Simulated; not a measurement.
# EuReO6Ba2, a composed functional: a self-consistent calculation at fixed positions

Program: an electronic-structure code (development build), plane waves with its own PAW datasets. The cell is a slab in vacuum. It was generated, and needn't be a real material.

## Input

Lengths are in Å, energies in eV and positions fractional. Keys for the starting density, mixing and convergence are left out.

```yaml
crystal:
  lattice:
    - [6.114114, 0.0, 0.0]
    - [3.026449, -5.087753, 0.0]
    - [0.0, 0.0, 20.70094521]
  atoms:
    - { symbol: Eu, position: [0.622937, 0.627195, 0.46970386] }
    - { symbol: Re, position: [0.286702, 0.296219, 0.58939073] }
    - { symbol: O, position: [0.785832, 0.775987, 0.41060927] }
    - { symbol: O, position: [0.957921, 0.462693, 0.53046286] }
    - { symbol: O, position: [0.476757, 0.441607, 0.53222451] }
    - { symbol: O, position: [0.296374, 0.805348, 0.41586506] }
    - { symbol: O, position: [0.792934, 0.302765, 0.41412216] }
    - { symbol: O, position: [0.466584, 0.954055, 0.53505594] }
    - { symbol: Ba, position: [0.284959, 0.302939, 0.41245289] }
    - { symbol: Ba, position: [0.970178, 0.957115, 0.5271924] }
kpoints:
  mp_grid: { grid: [4, 4, 1], shift: [0.0, 0.5, 0.0] }
magnetization:
  spin_polarized: false
scf:
  occupations: { method: gaussian, width: 0.0441 }
hamiltonian:
  pseudopotentials: { kind: paw }
  xc: { exchange: r2scan, correlation: pbe }
efield:
  axis: 3
  dipole_correction: true
basis:
  ecutwfc: 500
```

## Result

- Free energy: -34988.1265 eV per cell, -3498.8127 eV per atom (its zero depends on the PAW datasets)
- Energy extrapolated to zero smearing: -34988.1229 eV per cell
- Valence electrons: 88
- k-points at the start of the run: 8
- Spin: not polarised

Electrons near each atom are the smooth valence density's integral over a sphere (radii in Å: Eu 1.40, Re 1.40, O 0.95, Ba 1.40). The spheres may overlap, only waves up to 11 Å⁻¹ are summed, and the values aren't ionic charges.

| Atom | Electrons |
|---|---|
| Eu 1 | 15.50 |
| Re 2 | 13.30 |
| O 3 | 5.56 |
| O 4 | 5.63 |
| O 5 | 5.63 |
| O 6 | 5.59 |
| O 7 | 5.57 |
| O 8 | 5.64 |
| Ba 9 | 7.29 |
| Ba 10 | 7.32 |

Long-wave Fourier components of the smooth valence density, as the integral over the cell of the density times exp(-iG·r), in electrons:

| h k l | d, Å | Re | Im |
|---|---|---|---|
| 0 0 1 | 20.701 | -79.7 | -4.44 |
| 0 0 2 | 10.351 | 57.9 | 7.08 |
| 0 0 3 | 6.900 | -30.4 | -6.63 |
| 1 0 0 | 5.255 | -11.9 | -2.28 |
| 1 1 0 | 5.227 | -11.0 | -8.39 |
| 0 0 4 | 5.175 | 5.56 | 2.96 |
| 1 0 1 | 5.093 | 18.8 | 0.72 |
| 1 0 -1 | 5.093 | 3.46 | 0.38 |
| 0 1 0 | 5.088 | -12.9 | -2.15 |
| 1 1 1 | 5.068 | 2.90 | 4.19 |
| 1 1 -1 | 5.068 | 15.0 | 13.6 |
| 0 1 1 | 4.941 | 19.6 | 0.98 |
| 0 1 -1 | 4.941 | 4.34 | -0.01 |
| 1 0 2 | 4.686 | -22.1 | 3.10 |

This state isn't known to be the ground state. Spin polarisation was switched off, and a magnetic state may lie much lower.
